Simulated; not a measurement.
# Ba2Sb4, r2SCAN with spin-orbit coupling: a self-consistent calculation at fixed positions

Program: an electronic-structure code (development build), plane waves with its own PAW datasets. The cell is a known structure type with other elements put in, at an estimated volume. It was generated, and needn't be a real material.

## Input

Lengths are in Å, energies in eV and positions fractional. Keys for the starting density, mixing and convergence are left out.

```yaml
crystal:
  lattice:
    - [0.0, 5.219298, 0.0]
    - [5.219298, 0.0, 0.0]
    - [2.609649, 2.609649, -8.084698]
  atoms:
    - { symbol: Ba, position: [0.0, 0.0, 0.0] }
    - { symbol: Ba, position: [0.75, 0.25, 0.5] }
    - { symbol: Sb, position: [0.415, 0.415, 0.17] }
    - { symbol: Sb, position: [0.165, 0.665, 0.67] }
    - { symbol: Sb, position: [0.335, 0.835, 0.33] }
    - { symbol: Sb, position: [0.585, 0.585, 0.83] }
kpoints:
  mp_grid: { grid: [4, 4, 3], shift: [0.0, 0.0, 0.0] }
magnetization:
  noncollinear: true
  spin_orbit: true
scf:
  occupations: { method: fermi_dirac, width: 0.0584 }
hamiltonian:
  pseudopotentials: { kind: paw_fr }
  xc: r2scan
basis:
  ecutwfc: 500
```

## Result

- Free energy: -37859.5714 eV per cell, -6309.9286 eV per atom (its zero depends on the PAW datasets)
- Energy extrapolated to zero smearing: -37859.5490 eV per cell
- Valence electrons: 80
- k-points at the start of the run: 17
- Spin: spinor wavefunctions, with every site's spin moment under 0.01 μB

Electrons near each atom are the smooth valence density's integral over a sphere (radii in Å: Ba 1.40, Sb 1.40). The spheres may overlap, only waves up to 11 Å⁻¹ are summed, and the values aren't ionic charges.

| Atom | Electrons |
|---|---|
| Ba 1 | 7.32 |
| Ba 2 | 7.32 |
| Sb 3 | 13.18 |
| Sb 4 | 13.18 |
| Sb 5 | 13.18 |
| Sb 6 | 13.18 |

Long-wave Fourier components of the smooth valence density, as the integral over the cell of the density times exp(-iG·r), in electrons:

| h k l | d, Å | Re | Im |
|---|---|---|---|
| 0 1 0 | 4.967 | -14.5 | 14.5 |
| 0 1 1 | 4.967 | -14.5 | -14.5 |
| 1 0 0 | 4.967 | -14.5 | -14.5 |
| 1 0 1 | 4.967 | -14.5 | 14.5 |
| 0 0 2 | 4.042 | -13.3 | 0.00 |
| 0 1 2 | 3.749 | 5.35 | -5.35 |
| 0 1 -1 | 3.749 | 5.35 | 5.35 |
| 1 0 2 | 3.749 | 5.35 | 5.35 |
| 1 0 -1 | 3.749 | 5.35 | -5.35 |
| 1 1 0 | 3.357 | 26.8 | 0.00 |
| 1 1 2 | 3.357 | 26.8 | 0.00 |
| 1 -1 1 | 3.357 | 26.8 | 0.00 |
| 1 -1 -1 | 3.357 | 26.8 | 0.00 |
| 0 1 3 | 2.749 | 17.6 | 17.6 |

This state isn't known to be the ground state.
